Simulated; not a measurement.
# Tm5In5, PBE: a self-consistent calculation at fixed positions

Program: an electronic-structure code (development build), plane waves with its own PAW datasets. The cell is a slab in vacuum. It was generated, and needn't be a real material.

## Input

Lengths are in Å, energies in eV and positions fractional. Keys for the starting density, mixing and convergence are left out.

```yaml
crystal:
  lattice:
    - [3.463034, 0.0, 0.0]
    - [-0.1888, 5.384366, 0.0]
    - [0.0, 0.0, 24.262053]
  atoms:
    - { symbol: Tm, position: [0.53253, 0.718239, 0.060296] }
    - { symbol: Tm, position: [0.493736, 0.205345, 0.153908] }
    - { symbol: Tm, position: [0.479934, 0.644719, 0.274964] }
    - { symbol: Tm, position: [0.53239, 0.125859, 0.366741] }
    - { symbol: Tm, position: [0.531832, 0.567069, 0.492988] }
    - { symbol: In, position: [0.983145, 0.225805, 0.053064] }
    - { symbol: In, position: [0.94809, 0.700869, 0.169676] }
    - { symbol: In, position: [0.042945, 0.178742, 0.273803] }
    - { symbol: In, position: [0.083403, 0.656243, 0.380539] }
    - { symbol: In, position: [0.095487, 0.137712, 0.485065] }
kpoints:
  mp_grid: { grid: [5, 4, 1], shift: [0.5, 0.0, 0.0] }
magnetization:
  spin_polarized: false
scf:
  occupations: { method: fermi_dirac }
  lower_state_search: "off"
hamiltonian:
  pseudopotentials: { kind: paw }
  xc: pbe
basis:
  ecutwfc: 420
```

## Result

- Free energy: -92547.6736 eV per cell, -9254.7674 eV per atom (its zero depends on the PAW datasets)
- Energy extrapolated to zero smearing: -92546.7796 eV per cell
- Valence electrons: 180
- k-points at the start of the run: 11
- Spin: not polarised

Electrons near each atom are the smooth valence density's integral over a sphere (radii in Å: Tm 1.40, In 1.40). The spheres may overlap, only waves up to 11 Å⁻¹ are summed, and the values aren't ionic charges.

| Atom | Electrons |
|---|---|
| Tm 1 | 20.89 |
| Tm 2 | 20.93 |
| Tm 3 | 20.98 |
| Tm 4 | 20.99 |
| Tm 5 | 20.91 |
| In 6 | 11.57 |
| In 7 | 11.61 |
| In 8 | 11.65 |
| In 9 | 11.58 |
| In 10 | 11.53 |

Long-wave Fourier components of the smooth valence density, as its integral over the cell times exp(-iG·r), in electrons:

| h k l | d, Å | Re | Im |
|---|---|---|---|
| 0 0 1 | 24.262 | -13.2 | -106 |
| 0 0 2 | 12.131 | 11.3 | -4.94 |
| 0 0 3 | 8.087 | -10.3 | -32.2 |
| 0 0 4 | 6.066 | 8.77 | -20.9 |
| 0 1 0 | 5.384 | -10.7 | 0.56 |
| 0 1 1 | 5.256 | 4.88 | 4.72 |
| 0 1 -1 | 5.256 | 8.62 | 3.52 |
| 0 1 2 | 4.921 | -5.99 | 7.93 |
| 0 1 -2 | 4.921 | -9.11 | -0.91 |
| 0 0 5 | 4.852 | -29.6 | -8.58 |
| 0 1 3 | 4.482 | 8.00 | -1.27 |
| 0 1 -3 | 4.482 | 15.9 | 16.1 |
| 0 0 6 | 4.044 | 22.3 | -9.59 |
| 0 1 4 | 4.027 | -12.7 | 21.0 |

This state isn't known to be the ground state.
